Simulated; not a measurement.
# TbRhSi2, PBE: a self-consistent calculation at fixed positions

Program: an electronic-structure code (development build), plane waves with its own PAW datasets. The cell is a crystal's, with a point defect. It was generated, and needn't be a real material.

## Input

Lengths are in Å, energies in eV and positions fractional. Keys for the starting density, mixing and convergence are left out.

```yaml
crystal:
  lattice:
    - [-0.004432, 4.04592, -0.020639]
    - [4.031514, -0.004432, 0.026391]
    - [1.980962, 2.046223, -4.903271]
  atoms:
    - { symbol: Tb, position: [0.025668, 0.10924, 0.954341] }
    - { symbol: Rh, position: [0.270775, 0.773627, 0.532563] }
    - { symbol: Si, position: [0.337603, 0.379228, 0.262022] }
    - { symbol: Si, position: [0.702517, 0.654364, 0.712841] }
kpoints:
  mp_grid: { grid: [5, 5, 4], shift: [0.5, 0.0, 0.5] }
magnetization:
  spin_polarized: false
scf:
  occupations: { method: fermi_dirac }
  lower_state_search: "off"
hamiltonian:
  pseudopotentials: { kind: paw }
  xc: pbe
basis:
  ecutwfc: 420
```

## Result

- Free energy: -17614.8086 eV per cell, -4403.7021 eV per atom (its zero depends on the PAW datasets)
- Energy extrapolated to zero smearing: -17614.4010 eV per cell
- Valence electrons: 44
- k-points at the start of the run: 50
- Spin: not polarised

Electrons near each atom are the smooth valence density's integral over a sphere (radii in Å: Tb 1.40, Rh 1.40, Si 1.40). The spheres may overlap, only waves up to 11 Å⁻¹ are summed, and the values aren't ionic charges.

| Atom | Electrons |
|---|---|
| Tb 1 | 16.91 |
| Rh 2 | 16.75 |
| Si 3 | 3.30 |
| Si 4 | 3.84 |

Long-wave Fourier components of the smooth valence density, as the integral over the cell of the density times exp(-iG·r), in electrons:

| h k l | d, Å | Re | Im |
|---|---|---|---|
| 0 0 1 | 4.906 | 0.05 | 7.18 |
| 1 0 1 | 3.754 | 14.6 | 13.7 |
| 0 1 0 | 3.746 | 9.95 | 4.05 |
| 1 0 0 | 3.727 | 10.3 | -14.4 |
| 0 1 1 | 3.712 | 5.72 | -16.9 |
| 1 -1 0 | 2.859 | 1.09 | 5.30 |
| 1 1 1 | 2.853 | 2.02 | -1.44 |
| 0 1 -1 | 2.556 | 7.20 | -17.6 |
| 1 0 2 | 2.556 | 5.27 | -3.68 |
| 1 0 -1 | 2.531 | 9.38 | 4.36 |
| 0 1 2 | 2.523 | 15.7 | 6.45 |
| 1 -1 1 | 2.488 | 15.7 | 5.57 |
| 1 1 0 | 2.468 | 14.6 | -9.66 |
| 1 1 2 | 2.464 | 16.4 | -8.14 |

This state isn't known to be the ground state. Spin polarisation was switched off, and a magnetic state may lie much lower.
